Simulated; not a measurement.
# Ag3Sb3Au3, r2SCAN: a self-consistent calculation at fixed positions

Program: an electronic-structure code (development build), plane waves with its own PAW datasets. The cell is a known structure type with other elements put in, at an estimated volume, with no exact symmetry. It was generated, and needn't be a real material.

## Input

Lengths are in Å, energies in eV and positions fractional. Keys for the starting density, mixing and convergence are left out.

```yaml
crystal:
  lattice:
    - [3.68267453, 6.15085028, 0.02655898]
    - [-3.49447546, 6.04219392, 0.01162975]
    - [0.0088046, 0.01300304, 4.41302275]
  atoms:
    - { symbol: Ag, position: [0.18108, 0.824777, 0.552523] }
    - { symbol: Ag, position: [0.725151, 0.005154, 0.506879] }
    - { symbol: Ag, position: [0.007049, 0.266698, 0.486154] }
    - { symbol: Sb, position: [0.966141, 0.975032, 0.004379] }
    - { symbol: Sb, position: [0.364577, 0.312932, 0.455403] }
    - { symbol: Sb, position: [0.703363, 0.626056, 0.471886] }
    - { symbol: Au, position: [0.598263, 0.436657, 0.043319] }
    - { symbol: Au, position: [0.407325, 0.001678, 0.912692] }
    - { symbol: Au, position: [0.99505, 0.568396, 0.01901] }
kpoints:
  mp_grid: { grid: [3, 3, 4], shift: [0.5, 0.5, 0.0] }
magnetization:
  spin_polarized: false
scf:
  occupations: { method: fermi_dirac }
  lower_state_search: "off"
hamiltonian:
  pseudopotentials: { kind: paw }
  xc: r2scan
basis:
  ecutwfc: 500
```

## Result

- Free energy: -81795.9844 eV per cell, -9088.4427 eV per atom (its zero depends on the PAW datasets)
- Energy extrapolated to zero smearing: -81795.9260 eV per cell
- Valence electrons: 159
- k-points at the start of the run: 19
- Spin: not polarised

Electrons near each atom are the smooth valence density's integral over a sphere (radii in Å: Ag 1.40, Sb 1.40, Au 1.40). The spheres may overlap, only waves up to 11 Å⁻¹ are summed, and the values aren't ionic charges.

| Atom | Electrons |
|---|---|
| Ag 1 | 18.20 |
| Ag 2 | 18.31 |
| Ag 3 | 18.26 |
| Sb 4 | 13.27 |
| Sb 5 | 13.15 |
| Sb 6 | 13.26 |
| Au 7 | 17.82 |
| Au 8 | 17.74 |
| Au 9 | 17.83 |

Long-wave Fourier components of the smooth valence density, as its integral over the cell times exp(-iG·r), in electrons:

| h k l | d, Å | Re | Im |
|---|---|---|---|
| 1 0 0 | 6.267 | 11.0 | 7.01 |
| 0 1 0 | 6.102 | 7.71 | -2.70 |
| 1 1 0 | 6.094 | -0.65 | -1.87 |
| 0 0 1 | 4.413 | -14.1 | 0.90 |
| 1 0 1 | 3.619 | 4.11 | -1.53 |
| 1 0 -1 | 3.597 | -14.3 | 2.13 |
| 1 -1 0 | 3.587 | 0.21 | -15.4 |
| 1 1 1 | 3.584 | 2.71 | -1.25 |
| 2 1 0 | 3.583 | 1.16 | -2.80 |
| 0 1 -1 | 3.576 | -3.30 | -10.2 |
| 0 1 1 | 3.575 | -17.7 | 23.1 |
| 1 1 -1 | 3.564 | -3.36 | 1.67 |
| 1 2 0 | 3.490 | 4.76 | 18.7 |
| 2 0 0 | 3.134 | 12.7 | -6.84 |

This state isn't known to be the ground state.
